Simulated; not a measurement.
# Al2Li2TaSi, a composed functional: a self-consistent calculation at fixed positions

Program: an electronic-structure code (development build), plane waves with its own PAW datasets. The cell is a crystal's, with a point defect. It was generated, and needn't be a real material.

## Input

Lengths are in Å, energies in eV and positions fractional. Keys for the starting density, mixing and convergence are left out.

```yaml
crystal:
  lattice:
    - [-3.047895, 0.043177, 3.042148]
    - [3.104806, -0.019068, 3.099059]
    - [-0.062245, 6.167305, 0.024109]
  atoms:
    - { symbol: Al, position: [0.998817, 0.007485, 0.00921] }
    - { symbol: Al, position: [0.479314, 0.515433, 0.515887] }
    - { symbol: Li, position: [0.009973, 0.007778, 0.484045] }
    - { symbol: Li, position: [0.498907, 0.500936, 0.986048] }
    - { symbol: Ta, position: [0.010925, 0.492373, 0.235542] }
    - { symbol: Si, position: [0.5032, 0.994663, 0.754694] }
kpoints:
  mp_grid: { grid: [4, 4, 3], shift: [0.5, 0.5, 0.0] }
magnetization:
  spin_polarized: false
scf:
  occupations: { method: fermi_dirac }
  lower_state_search: "off"
hamiltonian:
  pseudopotentials: { kind: paw }
  xc: { exchange: rpbe, correlation: pbe }
basis:
  ecutwfc: 420
```

## Result

- Free energy: -12071.9629 eV per cell, -2011.9938 eV per atom (its zero depends on the PAW datasets)
- Energy extrapolated to zero smearing: -12071.8818 eV per cell
- Valence electrons: 29
- k-points at the start of the run: 24
- Spin: not polarised

Electrons near each atom are the smooth valence density's integral over a sphere (radii in Å: Al 1.40, Li 1.40, Ta 1.40, Si 1.40). The spheres may overlap, only waves up to 11 Å⁻¹ are summed, and the values aren't ionic charges.

| Atom | Electrons |
|---|---|
| Al 1 | 2.22 |
| Al 2 | 2.07 |
| Li 3 | 2.84 |
| Li 4 | 2.92 |
| Ta 5 | 11.17 |
| Si 6 | 3.18 |

Long-wave Fourier components of the smooth valence density, as its integral over the cell times exp(-iG·r), in electrons:

| h k l | d, Å | Re | Im |
|---|---|---|---|
| 0 0 1 | 6.166 | 1.09 | -7.82 |
| 0 1 0 | 4.387 | -6.95 | -0.40 |
| 1 0 0 | 4.306 | 6.94 | -0.92 |
| 0 1 -1 | 3.589 | -2.37 | -8.90 |
| 1 0 1 | 3.564 | -2.13 | -9.64 |
| 0 1 1 | 3.560 | -3.31 | 8.68 |
| 1 0 -1 | 3.498 | -1.03 | 9.83 |
| 0 0 2 | 3.083 | -2.96 | -0.60 |
| 1 -1 0 | 3.075 | -3.04 | 1.03 |
| 1 1 0 | 3.070 | -3.07 | -0.09 |
| 1 -1 1 | 2.775 | 0.13 | 5.01 |
| 1 1 1 | 2.757 | -0.40 | 5.12 |
| 1 1 -1 | 2.740 | -0.64 | -4.78 |
| 1 -1 -1 | 2.730 | -1.16 | -4.82 |

This state isn't known to be the ground state.
